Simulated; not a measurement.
# Pt3Pr, a composed functional: a self-consistent calculation at fixed positions

Program: an electronic-structure code (development build), plane waves with its own PAW datasets. The cell is disordered. It was generated, and needn't be a real material.

## Input

Lengths are in Å, energies in eV and positions fractional. Keys for the starting density, mixing and convergence are left out.

```yaml
crystal:
  lattice:
    - [3.732749, -0.603421, -0.213018]
    - [0.276365, 5.569122, -0.919271]
    - [-0.494172, 0.027297, 4.013647]
  atoms:
    - { symbol: Pt, position: [0.550449, 0.133157, 0.299162] }
    - { symbol: Pt, position: [0.799364, 0.50538, 0.115685] }
    - { symbol: Pt, position: [0.207613, 0.407942, 0.695545] }
    - { symbol: Pr, position: [0.072621, 0.895705, 0.681493] }
kpoints:
  mp_grid: { grid: [5, 3, 5], shift: [0.0, 0.0, 0.5] }
magnetization:
  spin_polarized: false
scf:
  occupations: { method: fermi_dirac }
  lower_state_search: "off"
hamiltonian:
  pseudopotentials: { kind: paw }
  xc: { exchange: rpw86, correlation: lda }
basis:
  ecutwfc: 420
```

## Result

- Free energy: -45139.8270 eV per cell, -11284.9567 eV per atom (its zero depends on the PAW datasets)
- Energy extrapolated to zero smearing: -45139.6311 eV per cell
- Valence electrons: 67
- k-points at the start of the run: 38
- Spin: not polarised

Electrons near each atom are the smooth valence density's integral over a sphere (radii in Å: Pt 1.40, Pr 1.40). The spheres may overlap, only waves up to 11 Å⁻¹ are summed, and the values aren't ionic charges.

| Atom | Electrons |
|---|---|
| Pt 1 | 17.15 |
| Pt 2 | 17.17 |
| Pt 3 | 17.19 |
| Pr 4 | 10.58 |

Long-wave Fourier components of the smooth valence density, as its integral over the cell times exp(-iG·r), in electrons:

| h k l | d, Å | Re | Im |
|---|---|---|---|
| 0 1 0 | 5.529 | -10.2 | -13.3 |
| 0 0 1 | 3.913 | -1.77 | -2.11 |
| 1 0 0 | 3.695 | 1.60 | 0.61 |
| 0 1 -1 | 3.510 | -4.77 | 8.24 |
| 1 -1 0 | 3.278 | -7.03 | -11.6 |
| 1 0 -1 | 2.997 | -19.7 | -3.72 |
| 0 1 1 | 2.951 | -13.8 | -1.02 |
| 1 1 0 | 2.900 | -10.6 | 7.76 |
| 0 2 0 | 2.764 | 14.4 | 3.15 |
| 1 1 -1 | 2.671 | 3.78 | -15.5 |
| 1 -1 -1 | 2.600 | 13.9 | -20.6 |
| 0 2 -1 | 2.481 | 25.1 | -1.41 |
| 1 0 1 | 2.456 | 19.9 | 20.5 |
| 1 -1 1 | 2.434 | -15.2 | 6.60 |

This state isn't known to be the ground state.
